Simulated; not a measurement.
# O2RbAu, PBE0: a self-consistent calculation at fixed positions

Program: an electronic-structure code (development build), plane waves with its own PAW datasets. The cell is a known structure type with other elements put in, at an estimated volume. It was generated, and needn't be a real material.

## Input

Lengths are in Å, energies in eV and positions fractional. Keys for the starting density, mixing and convergence are left out.

```yaml
crystal:
  lattice:
    - [1.735046, 3.005187, 0.0]
    - [-1.735046, 3.005187, 0.0]
    - [0.0, -2.003455, 6.290249]
  atoms:
    - { symbol: O, position: [0.22, 0.22, 0.66] }
    - { symbol: O, position: [0.78, 0.78, 0.34] }
    - { symbol: Rb, position: [0.0, 0.0, 0.0] }
    - { symbol: Au, position: [0.5, 0.5, 0.5] }
kpoints:
  mp_grid: { grid: [4, 4, 2], shift: [0, 0, 0] }
magnetization:
  spin_polarized: false
scf:
  occupations: { method: gaussian, width: 0.0108 }
hamiltonian:
  pseudopotentials: { kind: paw }
  xc: pbe0
basis:
  ecutwfc: 420
```

## Result

The hybrid ran on the mesh above. Its free energy and density were then corrected to a 6×6×3 mesh, by adding the change that a PBE run showed between the two meshes.

- Free energy: -17548.8282 eV per cell, -4387.2070 eV per atom (its zero depends on the PAW datasets)
- Valence electrons: 40
- k-points at the start of the run: 14
- Spin: not polarised

Electrons near each atom are the smooth valence density's integral over a sphere (radii in Å: O 0.95, Rb 1.40, Au 1.40). The spheres may overlap, only waves up to 11 Å⁻¹ are summed, and the values aren't ionic charges.

| Atom | Electrons |
|---|---|
| O 1 | 5.53 |
| O 2 | 5.53 |
| Rb 3 | 7.50 |
| Au 4 | 17.71 |

Long-wave Fourier components of the smooth valence density, as the integral over the cell of the density times exp(-iG·r), in electrons:

| h k l | d, Å | Re | Im |
|---|---|---|---|
| 0 0 1 | 6.290 | -15.7 | 0.00 |
| 0 0 2 | 3.145 | 12.4 | 0.00 |
| 0 1 0 | 2.968 | -5.77 | 0.00 |
| 1 1 -1 | 2.968 | -5.76 | 0.00 |
| 1 0 0 | 2.968 | -5.77 | 0.00 |
| 0 1 -1 | 2.864 | 7.00 | 0.00 |
| 1 1 0 | 2.864 | 7.01 | 0.00 |
| 1 0 -1 | 2.864 | 7.00 | 0.00 |
| 0 1 1 | 2.535 | 18.8 | 0.00 |
| 1 1 -2 | 2.535 | 18.8 | 0.00 |
| 1 0 1 | 2.535 | 18.8 | 0.00 |
| 0 1 -2 | 2.351 | -0.41 | 0.00 |
| 1 1 1 | 2.351 | -0.41 | 0.00 |
| 1 0 -2 | 2.351 | -0.41 | 0.00 |

This state isn't known to be the ground state.
